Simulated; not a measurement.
# FeBr2, B3LYP: a self-consistent calculation at fixed positions

Program: an electronic-structure code (development build), plane waves with its own PAW datasets. The cell is strained, with displaced atoms. It was generated, and needn't be a real material.

## Input

Lengths are in Å, energies in eV and positions fractional. Keys for the starting density, mixing and convergence are left out.

```yaml
crystal:
  lattice:
    - [3.720171, 0.012995, 0.016421]
    - [-1.848831, 3.18561, -0.078186]
    - [0.02709, -0.133301, 6.021083]
  atoms:
    - { symbol: Fe, position: [0.955217, 0.002976, 0.040243] }
    - { symbol: Br, position: [0.325878, 0.641067, 0.188108] }
    - { symbol: Br, position: [0.695282, 0.420348, 0.719173] }
kpoints:
  mp_grid: { grid: [4, 4, 2], shift: [0, 0, 0] }
magnetization:
  spin_polarized: false
scf:
  occupations: { method: fermi_dirac }
hamiltonian:
  pseudopotentials: { kind: paw }
  xc: b3lyp
basis:
  ecutwfc: 420
```

## Result

The hybrid ran on the mesh above. Its free energy and density were then corrected to a 6×6×3 mesh, by adding the change that a BLYP run showed between the two meshes.

- Free energy: -10073.7299 eV per cell, -3357.9100 eV per atom (its zero depends on the PAW datasets)
- Valence electrons: 30
- k-points at the start of the run: 20
- Spin: not polarised

Electrons near each atom are the smooth valence density's integral over a sphere (radii in Å: Fe 1.40, Br 1.40). The spheres may overlap, only waves up to 11 Å⁻¹ are summed, and the values aren't ionic charges.

| Atom | Electrons |
|---|---|
| Fe 1 | 15.67 |
| Br 2 | 6.42 |
| Br 3 | 6.05 |

Long-wave Fourier components of the smooth valence density, as the integral over the cell of the density times exp(-iG·r), in electrons:

| h k l | d, Å | Re | Im |
|---|---|---|---|
| 0 0 1 | 6.016 | 15.0 | -3.17 |
| 1 0 0 | 3.224 | 8.83 | 3.44 |
| 1 -1 0 | 3.203 | 9.51 | 3.30 |
| 0 1 0 | 3.190 | 6.96 | 0.77 |
| 0 0 2 | 3.008 | 5.23 | -8.68 |
| 0 1 -1 | 2.871 | 7.47 | 4.40 |
| 1 -1 1 | 2.863 | 15.5 | 2.43 |
| 1 0 -1 | 2.859 | 13.8 | 4.15 |
| 1 0 1 | 2.825 | 6.31 | -0.75 |
| 1 -1 -1 | 2.793 | 4.45 | 6.58 |
| 0 1 1 | 2.768 | 13.1 | -2.69 |
| 0 1 -2 | 2.238 | 9.41 | 3.34 |
| 1 -1 2 | 2.227 | 10.1 | -1.21 |
| 1 0 -2 | 2.215 | 7.68 | 5.78 |

This state isn't known to be the ground state. Spin polarisation was switched off, and a magnetic state may lie much lower.
